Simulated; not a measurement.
# As2Hf2Cs2, a composed functional: a self-consistent calculation at fixed positions

Program: an electronic-structure code (development build), plane waves with its own PAW datasets. The cell is a known structure type with other elements put in, then strained and with its atoms displaced. It was generated, and needn't be a real material.

## Input

Lengths are in Å, energies in eV and positions fractional. Keys for the starting density, mixing and convergence are left out.

```yaml
crystal:
  lattice:
    - [4.458971, 0.015761, -0.007071]
    - [0.015761, 4.484413, -0.00408]
    - [-0.012959, -0.007477, 8.195237]
  atoms:
    - { symbol: As, position: [0.079395, 0.539797, 0.186758] }
    - { symbol: As, position: [0.451519, 0.947001, 0.787959] }
    - { symbol: Hf, position: [0.980128, 0.998384, 0.998707] }
    - { symbol: Hf, position: [0.556729, 0.490463, 0.974344] }
    - { symbol: Cs, position: [0.987061, 0.561269, 0.657593] }
    - { symbol: Cs, position: [0.529957, 0.059966, 0.381074] }
kpoints:
  mp_grid: { grid: [4, 4, 3], shift: [0.0, 0.0, 0.5] }
magnetization:
  spin_polarized: false
scf:
  occupations: { method: methfessel_paxton, width: 0.0512 }
  lower_state_search: "off"
hamiltonian:
  pseudopotentials: { kind: paw }
  xc:
    exchange: { pbe: { weight: 1.0, kappa: 0.718, mu: 0.2666 } }
    correlation: { pbe: { weight: 1.0, beta: 0.0348 } }
basis:
  ecutwfc: 420
```

## Result

- Free energy: -52846.1533 eV per cell, -8807.6922 eV per atom (its zero depends on the PAW datasets)
- Energy extrapolated to zero smearing: -52846.1532 eV per cell
- Valence electrons: 100
- k-points at the start of the run: 26
- Spin: not polarised

Electrons near each atom are the smooth valence density's integral over a sphere (radii in Å: As 1.40, Hf 1.40, Cs 1.40). The spheres may overlap, only waves up to 11 Å⁻¹ are summed, and the values aren't ionic charges.

| Atom | Electrons |
|---|---|
| As 1 | 14.25 |
| As 2 | 14.37 |
| Hf 3 | 24.08 |
| Hf 4 | 24.10 |
| Cs 5 | 6.82 |
| Cs 6 | 6.74 |

Long-wave Fourier components of the smooth valence density, as its integral over the cell times exp(-iG·r), in electrons:

| h k l | d, Å | Re | Im |
|---|---|---|---|
| 0 0 1 | 8.195 | 47.6 | 6.00 |
| 0 1 0 | 4.484 | -0.23 | 6.15 |
| 1 0 0 | 4.459 | 0.30 | 1.86 |
| 0 0 2 | 4.098 | 19.4 | 4.16 |
| 0 1 -1 | 3.937 | 1.19 | -10.5 |
| 0 1 1 | 3.931 | -5.72 | 13.3 |
| 1 0 -1 | 3.922 | 6.14 | 22.1 |
| 1 0 1 | 3.912 | 0.82 | -10.8 |
| 1 1 0 | 3.173 | 12.8 | 0.83 |
| 1 -1 0 | 3.151 | 7.28 | -4.42 |
| 0 1 -2 | 3.028 | -2.16 | -17.6 |
| 0 1 2 | 3.022 | 3.28 | 5.54 |
| 1 0 -2 | 3.022 | 7.18 | 35.4 |
| 1 0 2 | 3.012 | -1.60 | -7.24 |

This state isn't known to be the ground state.
